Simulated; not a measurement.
# B4CLa, PBE: a self-consistent calculation at fixed positions

Program: an electronic-structure code (development build), plane waves with its own PAW datasets. The cell is a known structure type with other elements put in, then strained and with its atoms displaced. It was generated, and needn't be a real material.

## Input

Lengths are in Å, energies in eV and positions fractional. Keys for the starting density, mixing and convergence are left out.

```yaml
crystal:
  lattice:
    - [0.000286, 3.604168, -0.001915]
    - [3.594897, 0.000286, 0.009057]
    - [1.785406, 1.804803, -4.82224]
  atoms:
    - { symbol: B, position: [0.738927, 0.244052, 0.500152] }
    - { symbol: B, position: [0.237674, 0.717982, 0.517912] }
    - { symbol: C, position: [0.000891, 0.979976, 0.988183] }
    - { symbol: B, position: [0.154788, 0.164849, 0.715304] }
    - { symbol: B, position: [0.825892, 0.867422, 0.285981] }
    - { symbol: La, position: [0.490244, 0.509677, 0.981681] }
kpoints:
  mp_grid: { grid: [5, 5, 4], shift: [0.5, 0.5, 0.0] }
magnetization:
  spin_polarized: false
scf:
  occupations: { method: fermi_dirac }
  lower_state_search: "off"
hamiltonian:
  pseudopotentials: { kind: paw }
  xc: pbe
basis:
  ecutwfc: 420
```

## Result

- Free energy: -7122.5144 eV per cell, -1187.0857 eV per atom (its zero depends on the PAW datasets)
- Energy extrapolated to zero smearing: -7122.4736 eV per cell
- Valence electrons: 27
- k-points at the start of the run: 51
- Spin: not polarised

Electrons near each atom are the smooth valence density's integral over a sphere (radii in Å: B 1.15, C 1.06, La 1.40). The spheres may overlap, only waves up to 11 Å⁻¹ are summed, and the values aren't ionic charges.

| Atom | Electrons |
|---|---|
| B 1 | 2.57 |
| B 2 | 2.60 |
| C 3 | 4.62 |
| B 4 | 3.70 |
| B 5 | 3.31 |
| La 6 | 8.48 |

Long-wave Fourier components of the smooth valence density, as its integral over the cell times exp(-iG·r), in electrons:

| h k l | d, Å | Re | Im |
|---|---|---|---|
| 0 0 1 | 4.826 | 5.20 | 1.36 |
| 1 0 1 | 3.378 | 0.49 | -0.53 |
| 1 0 0 | 3.375 | -0.44 | -0.23 |
| 0 1 0 | 3.374 | -0.47 | 0.40 |
| 0 1 1 | 3.363 | 0.04 | 0.07 |
| 1 1 1 | 2.545 | 4.96 | 0.33 |
| 1 -1 0 | 2.545 | 4.97 | 0.55 |
| 0 0 2 | 2.413 | 4.22 | 0.71 |
| 0 1 -1 | 2.403 | -2.01 | 0.74 |
| 1 0 2 | 2.401 | -2.21 | -0.49 |
| 1 0 -1 | 2.399 | -2.44 | -0.17 |
| 0 1 2 | 2.391 | -2.13 | 0.33 |
| 1 -1 1 | 2.255 | 5.01 | 0.23 |
| 1 1 0 | 2.254 | 4.57 | 0.48 |

This state isn't known to be the ground state.
